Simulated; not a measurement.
# Er2Ce2Si2, PBE: a self-consistent calculation at fixed positions

Program: an electronic-structure code (development build), plane waves with its own PAW datasets. The cell is a known structure type with other elements put in, at an estimated volume. It was generated, and needn't be a real material.

## Input

Lengths are in Å, energies in eV and positions fractional. Keys for the starting density, mixing and convergence are left out.

```yaml
crystal:
  lattice:
    - [0.0, 4.35927056, 0.0]
    - [4.35927056, 0.0, 0.0]
    - [2.17963479, 2.17963479, -8.00806518]
  atoms:
    - { symbol: Er, position: [0.5, 0.0, 0.0] }
    - { symbol: Er, position: [0.0, 0.5, 0.0] }
    - { symbol: Ce, position: [0.326, 0.326, 0.348] }
    - { symbol: Ce, position: [0.674, 0.674, 0.652] }
    - { symbol: Si, position: [0.124, 0.124, 0.752] }
    - { symbol: Si, position: [0.876, 0.876, 0.248] }
kpoints:
  mp_grid: { grid: [4, 4, 3], shift: [0.0, 0.0, 0.5] }
magnetization:
  spin_polarized: true
scf:
  occupations: { method: fermi_dirac }
hamiltonian:
  pseudopotentials: { kind: paw }
  xc: pbe
basis:
  ecutwfc: 420
```

## Result

- Free energy: -38599.9957 eV per cell, -6433.3326 eV per atom (its zero depends on the PAW datasets)
- Energy extrapolated to zero smearing: -38599.6690 eV per cell
- Valence electrons: 76
- k-points at the start of the run: 17
- Spin: collinear
- Total spin moment of the cell: about 2.5 μB

Electrons near each atom are the smooth valence density's integral over a sphere (radii in Å: Er 1.40, Ce 1.40, Si 1.40). The spheres may overlap, only waves up to 11 Å⁻¹ are summed, and the values aren't ionic charges. The spin moments are the program's own, from other spheres that don't overlap.

| Atom | Electrons | Spin moment, μB |
|---|---|---|
| Er 1 | 20.13 | 2.50 |
| Er 2 | 20.13 | 2.50 |
| Ce 3 | 9.30 | -0.95 |
| Ce 4 | 9.30 | -0.95 |
| Si 5 | 3.33 | 0.03 |
| Si 6 | 3.33 | 0.03 |

Long-wave Fourier components of the smooth valence density, as its integral over the cell times exp(-iG·r), in electrons:

| h k l | d, Å | Re | Im |
|---|---|---|---|
| 0 0 1 | 8.008 | 29.1 | 0.00 |
| 0 1 0 | 4.206 | -3.39 | 0.00 |
| 0 1 1 | 4.206 | -3.38 | 0.00 |
| 1 0 0 | 4.206 | -3.39 | 0.00 |
| 1 0 1 | 4.206 | -3.38 | 0.00 |
| 0 0 2 | 4.004 | 25.2 | 0.00 |
| 0 1 -1 | 3.377 | 8.69 | 0.00 |
| 1 0 -1 | 3.377 | 8.69 | 0.00 |
| 0 1 2 | 3.377 | 8.69 | 0.00 |
| 1 0 2 | 3.377 | 8.69 | 0.00 |
| 1 1 1 | 3.083 | -17.5 | 0.00 |
| 1 -1 0 | 3.083 | -17.5 | 0.00 |
| 1 1 0 | 2.877 | -32.9 | 0.00 |
| 1 -1 1 | 2.877 | -32.9 | 0.00 |

This state isn't known to be the ground state. An open f shell has many self-consistent states, and a run often ends in a higher one.
